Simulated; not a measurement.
# Ba2LaNbO6, PBE: a self-consistent calculation at fixed positions

Program: an electronic-structure code (development build), plane waves with its own PAW datasets. The cell is strained, with displaced atoms. It was generated, and needn't be a real material.

## Input

Lengths are in Å, energies in eV and positions fractional. Keys for the starting density, mixing and convergence are left out.

```yaml
crystal:
  lattice:
    - [1.776725, 2.990292, 4.932286]
    - [1.770832, -3.078367, 4.988644]
    - [3.506839, 0.049133, -4.945947]
  atoms:
    - { symbol: Ba, position: [0.251786, 0.248282, 0.745542] }
    - { symbol: Ba, position: [0.748048, 0.756368, 0.24769] }
    - { symbol: La, position: [0.004489, 0.994883, 0.995417] }
    - { symbol: Nb, position: [0.502298, 0.502891, 0.502278] }
    - { symbol: O, position: [0.289021, 0.275646, 0.355049] }
    - { symbol: O, position: [0.716683, 0.718425, 0.644557] }
    - { symbol: O, position: [0.271958, 0.7569, 0.739591] }
    - { symbol: O, position: [0.254619, 0.720972, 0.264604] }
    - { symbol: O, position: [0.728461, 0.240285, 0.269212] }
    - { symbol: O, position: [0.757984, 0.277769, 0.726241] }
kpoints:
  mp_grid: { grid: [4, 4, 4], shift: [0.0, 0.0, 0.0] }
magnetization:
  spin_polarized: false
scf:
  occupations: { method: fermi_dirac }
  lower_state_search: "off"
hamiltonian:
  pseudopotentials: { kind: paw }
  xc: pbe
basis:
  ecutwfc: 420
```

## Result

- Free energy: -26120.5493 eV per cell, -2612.0549 eV per atom (its zero depends on the PAW datasets)
- Energy extrapolated to zero smearing: -26120.5493 eV per cell
- Valence electrons: 80
- k-points at the start of the run: 36
- Spin: not polarised

Electrons near each atom are the smooth valence density's integral over a sphere (radii in Å: Ba 1.40, La 1.40, Nb 1.40, O 0.95). The spheres may overlap, only waves up to 11 Å⁻¹ are summed, and the values aren't ionic charges.

| Atom | Electrons |
|---|---|
| Ba 1 | 7.37 |
| Ba 2 | 7.36 |
| La 3 | 8.44 |
| Nb 4 | 12.34 |
| O 5 | 5.72 |
| O 6 | 5.74 |
| O 7 | 5.74 |
| O 8 | 5.72 |
| O 9 | 5.73 |
| O 10 | 5.72 |

Long-wave Fourier components of the smooth valence density, as its integral over the cell times exp(-iG·r), in electrons:

| h k l | d, Å | Re | Im |
|---|---|---|---|
| 0 1 0 | 4.986 | -5.46 | 0.34 |
| 0 0 1 | 4.967 | -11.7 | 0.31 |
| 1 1 -1 | 4.955 | -6.18 | 0.11 |
| 1 0 0 | 4.943 | -6.46 | -0.03 |
| 0 1 -1 | 4.324 | 14.0 | 1.21 |
| 1 1 0 | 4.316 | 15.4 | -0.41 |
| 1 0 -1 | 4.254 | 14.0 | -1.32 |
| 1 2 -1 | 3.062 | 9.47 | 0.14 |
| 1 0 1 | 3.048 | 12.2 | -0.10 |
| 0 1 1 | 3.042 | 11.8 | 0.43 |
| 1 -1 0 | 3.034 | 8.83 | 0.03 |
| 1 1 -2 | 3.031 | 6.54 | -0.41 |
| 2 1 -1 | 3.017 | 8.85 | -1.71 |
| 1 2 0 | 2.609 | 0.93 | 0.63 |

This state isn't known to be the ground state.
